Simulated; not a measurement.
# F4Cl4Sn4, PBE: a self-consistent calculation at fixed positions

Program: an electronic-structure code (development build), plane waves with its own PAW datasets. The cell is a crystal's, with a point defect. It was generated, and needn't be a real material.

## Input

Lengths are in Å, energies in eV and positions fractional. Keys for the starting density, mixing and convergence are left out.

```yaml
crystal:
  lattice:
    - [6.11623, -0.079054, 0.011188]
    - [-0.056329, 4.452362, 0.007553]
    - [0.018511, 0.017539, 10.205797]
  atoms:
    - { symbol: F, position: [0.400583, 0.243873, 0.51948] }
    - { symbol: F, position: [0.111162, 0.7157, 0.024184] }
    - { symbol: F, position: [0.881768, 0.228245, 0.987224] }
    - { symbol: F, position: [0.60052, 0.742938, 0.488766] }
    - { symbol: Cl, position: [0.369926, 0.236364, 0.862412] }
    - { symbol: Cl, position: [0.091392, 0.761986, 0.356725] }
    - { symbol: Sn, position: [0.901768, 0.249657, 0.641353] }
    - { symbol: Cl, position: [0.599048, 0.751388, 0.138356] }
    - { symbol: Sn, position: [0.200143, 0.236527, 0.091015] }
    - { symbol: Cl, position: [0.313539, 0.791964, 0.581364] }
    - { symbol: Sn, position: [0.695042, 0.256729, 0.423382] }
    - { symbol: Sn, position: [0.793297, 0.755052, 0.906065] }
kpoints:
  mp_grid: { grid: [3, 4, 2], shift: [0.5, 0.5, 0.0] }
magnetization:
  spin_polarized: false
scf:
  occupations: { method: fermi_dirac }
  lower_state_search: "off"
hamiltonian:
  pseudopotentials: { kind: paw }
  xc: pbe
basis:
  ecutwfc: 420
```

## Result

- Free energy: -31648.2432 eV per cell, -2637.3536 eV per atom (its zero depends on the PAW datasets)
- Energy extrapolated to zero smearing: -31648.1415 eV per cell
- Valence electrons: 112
- k-points at the start of the run: 12
- Spin: not polarised

Electrons near each atom are the smooth valence density's integral over a sphere (radii in Å: F 0.96, Cl 1.28, Sn 1.40). The spheres may overlap, only waves up to 11 Å⁻¹ are summed, and the values aren't ionic charges.

| Atom | Electrons |
|---|---|
| F 1 | 6.68 |
| F 2 | 6.68 |
| F 3 | 6.69 |
| F 4 | 6.67 |
| Cl 5 | 6.18 |
| Cl 6 | 6.10 |
| Sn 7 | 12.01 |
| Cl 8 | 6.14 |
| Sn 9 | 11.97 |
| Cl 10 | 6.07 |
| Sn 11 | 12.16 |
| Sn 12 | 11.90 |

Long-wave Fourier components of the smooth valence density, as the integral over the cell of the density times exp(-iG·r), in electrons:

| h k l | d, Å | Re | Im |
|---|---|---|---|
| 0 0 1 | 10.206 | 0.65 | 2.12 |
| 1 0 0 | 6.115 | 5.48 | 8.56 |
| 1 0 1 | 5.254 | 10.1 | -3.70 |
| 1 0 -1 | 5.237 | 22.8 | -11.1 |
| 0 0 2 | 5.103 | 37.7 | -2.39 |
| 0 1 0 | 4.451 | 2.43 | -10.8 |
| 0 1 1 | 4.085 | 3.63 | 8.66 |
| 0 1 -1 | 4.075 | -3.80 | 6.97 |
| 1 0 2 | 3.925 | -20.1 | -2.11 |
| 1 0 -2 | 3.911 | 14.5 | 7.63 |
| 1 -1 0 | 3.643 | 2.06 | 1.89 |
| 1 1 0 | 3.556 | -2.59 | -4.23 |
| 1 -1 -1 | 3.432 | 21.7 | 1.52 |
| 1 -1 1 | 3.430 | 15.3 | 2.15 |

This state isn't known to be the ground state.
